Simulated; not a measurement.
# VAs, PBE +U: a self-consistent calculation at fixed positions

Program: an electronic-structure code (development build), plane waves with its own PAW datasets. The cell is a known structure type with other elements put in, at an estimated volume. It was generated, and needn't be a real material.

## Input

Lengths are in Å, energies in eV and positions fractional. Keys for the starting density, mixing and convergence are left out.

```yaml
crystal:
  lattice:
    - [0.0, 2.55583228, 2.55583228]
    - [2.55583228, 0.0, 2.55583228]
    - [2.55583228, 2.55583228, 0.0]
  atoms:
    - { symbol: V, position: [0.0, 0.0, 0.0], spin: 2.0 }
    - { symbol: As, position: [0.5, 0.5, 0.5] }
kpoints:
  mp_grid: { grid: [6, 6, 6], shift: [0.0, 0.0, 0.0] }
magnetization:
  spin_polarized: true
scf:
  occupations: { method: fermi_dirac }
hamiltonian:
  pseudopotentials: { kind: paw }
  xc: pbe
  hubbard:
    sites: [{ species: V, l: d, u_eff: 5.85 }]
    projectors: all-electron-ortho-atomic
basis:
  ecutwfc: 420
```

## Result

- Free energy: -7764.7765 eV per cell, -3882.3883 eV per atom (its zero depends on the PAW datasets)
- Energy extrapolated to zero smearing: -7764.7653 eV per cell
- Valence electrons: 28
- k-points at the start of the run: 112 (the crystal's symmetry wasn't imposed)
- Spin: collinear
- Total spin moment of the cell: about 2.1 μB

Electrons near each atom are the smooth valence density's integral over a sphere (radii in Å: V 1.40, As 1.40). The spheres may overlap, only waves up to 11 Å⁻¹ are summed, and the values aren't ionic charges. The spin moments are the program's own, from other spheres that don't overlap.

| Atom | Electrons | Spin moment, μB |
|---|---|---|
| V 1 | 12.15 | 2.20 |
| As 2 | 14.47 | -0.23 |

Eigenvalues of the Hubbard occupation matrices (spin up; spin down):

- V 1 3d: 0.09 0.37 0.69 0.98 0.98; 0.04 0.04 0.06 0.20 0.20

Long-wave Fourier components of the smooth valence density, as the integral over the cell of the density times exp(-iG·r), in electrons:

| h k l | d, Å | Re | Im |
|---|---|---|---|
| 0 0 1 | 2.951 | -1.79 | 0.00 |
| 0 1 0 | 2.951 | -1.79 | 0.00 |
| 1 0 0 | 2.951 | -1.79 | 0.00 |
| 1 1 1 | 2.951 | -1.79 | 0.00 |
| 0 1 1 | 2.556 | 16.4 | 0.00 |
| 1 0 1 | 2.556 | 16.4 | 0.00 |
| 1 1 0 | 2.556 | 16.2 | 0.00 |
| 0 1 -1 | 1.807 | 11.5 | 0.00 |
| 1 0 -1 | 1.807 | 11.5 | 0.00 |
| 1 1 2 | 1.807 | 11.5 | 0.00 |
| 1 2 1 | 1.807 | 11.5 | 0.00 |
| 1 -1 0 | 1.807 | 11.5 | 0.00 |
| 2 1 1 | 1.807 | 11.5 | 0.00 |
| 0 1 2 | 1.541 | -1.18 | 0.00 |

This state isn't known to be the ground state.
